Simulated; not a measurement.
# N2CH6, PBE: a self-consistent calculation at fixed positions

Program: an electronic-structure code (development build), plane waves with its own PAW datasets. The system is an isolated atom, molecule or cluster in a periodic box.

## Input

Lengths are in Å, energies in eV and positions fractional. Keys for the starting density, mixing and convergence are left out.

```yaml
crystal:
  lattice:
    - [12.271083, 0.0, 0.0]
    - [0.0, 12.664033, 0.0]
    - [0.0, 0.0, 12.670752]
  atoms:
    - { symbol: "N", position: [0.436288257, 0.442801946, 0.550273502], spin: 0.3333 }
    - { symbol: "N", position: [0.442914811, 0.490678011, 0.459653247], spin: 0.3333 }
    - { symbol: C, position: [0.549300158, 0.559286175, 0.461516536], spin: 0.3333 }
    - { symbol: H, position: [0.502072382, 0.38783545, 0.554505004], spin: 0.0 }
    - { symbol: H, position: [0.44289039, 0.489557163, 0.616362688], spin: 0.0 }
    - { symbol: H, position: [0.385930141, 0.551547513, 0.458810294], spin: 0.0 }
    - { symbol: H, position: [0.614069859, 0.500918122, 0.464875959], spin: 0.0 }
    - { symbol: H, position: [0.551416848, 0.61216455, 0.526965829], spin: 0.0 }
    - { symbol: H, position: [0.562775929, 0.591925768, 0.383637312], spin: 0.0 }
kpoints:
  mp_grid: { grid: [1, 1, 1], shift: [0.0, 0.0, 0.0] }
magnetization:
  spin_polarized: true
scf:
  occupations: { method: fermi_dirac, width: 0.0195 }
hamiltonian:
  pseudopotentials: { kind: paw }
  xc: pbe
basis:
  ecutwfc: 420
total_charge: 1
```

## Result

- Free energy: -1107.0861 eV per cell, -123.0096 eV per atom (its zero depends on the PAW datasets)
- Energy extrapolated to zero smearing: -1107.0861 eV per cell
- Valence electrons: 19
- k-points at the start of the run: 1
- Spin: collinear
- Total spin moment of the cell: about 1.0 μB

Electrons near each atom are the smooth valence density's integral over a sphere (radii in Å: N 1.02, C 1.06, H 0.66). The spheres may overlap, only waves up to 11 Å⁻¹ are summed, and the values aren't ionic charges. The spin moments are the program's own, from other spheres that don't overlap.

| Atom | Electrons | Spin moment, μB |
|---|---|---|
| N 1 | 5.58 | 0.14 |
| N 2 | 5.53 | 0.11 |
| C 3 | 4.55 | 0.03 |
| H 4 | 0.86 | 0.00 |
| H 5 | 0.91 | 0.03 |
| H 6 | 0.92 | 0.00 |
| H 7 | 0.88 | 0.00 |
| H 8 | 0.89 | 0.01 |
| H 9 | 0.87 | 0.00 |

Long-wave Fourier components of the smooth valence density, as its integral over the cell times exp(-iG·r), in electrons:

| h k l | d, Å | Re | Im |
|---|---|---|---|
| 0 0 1 | 12.671 | -17.5 | -0.72 |
| 0 1 0 | 12.664 | -17.4 | 0.13 |
| 1 0 0 | 12.271 | -17.1 | -2.00 |
| 0 1 1 | 8.957 | 17.3 | 0.63 |
| 0 1 -1 | 8.957 | 14.8 | -0.81 |
| 1 0 1 | 8.815 | 16.5 | 2.47 |
| 1 0 -1 | 8.815 | 15.0 | 1.25 |
| 1 1 0 | 8.813 | 14.2 | 1.90 |
| 1 -1 0 | 8.813 | 17.0 | 2.10 |
| 1 1 1 | 7.235 | -14.9 | -2.43 |
| 1 1 -1 | 7.235 | -11.3 | -1.13 |
| 1 -1 1 | 7.235 | -15.2 | -2.49 |
| 1 -1 -1 | 7.235 | -16.1 | -1.36 |
| 0 0 2 | 6.335 | 13.7 | 1.28 |

This state isn't known to be the ground state.
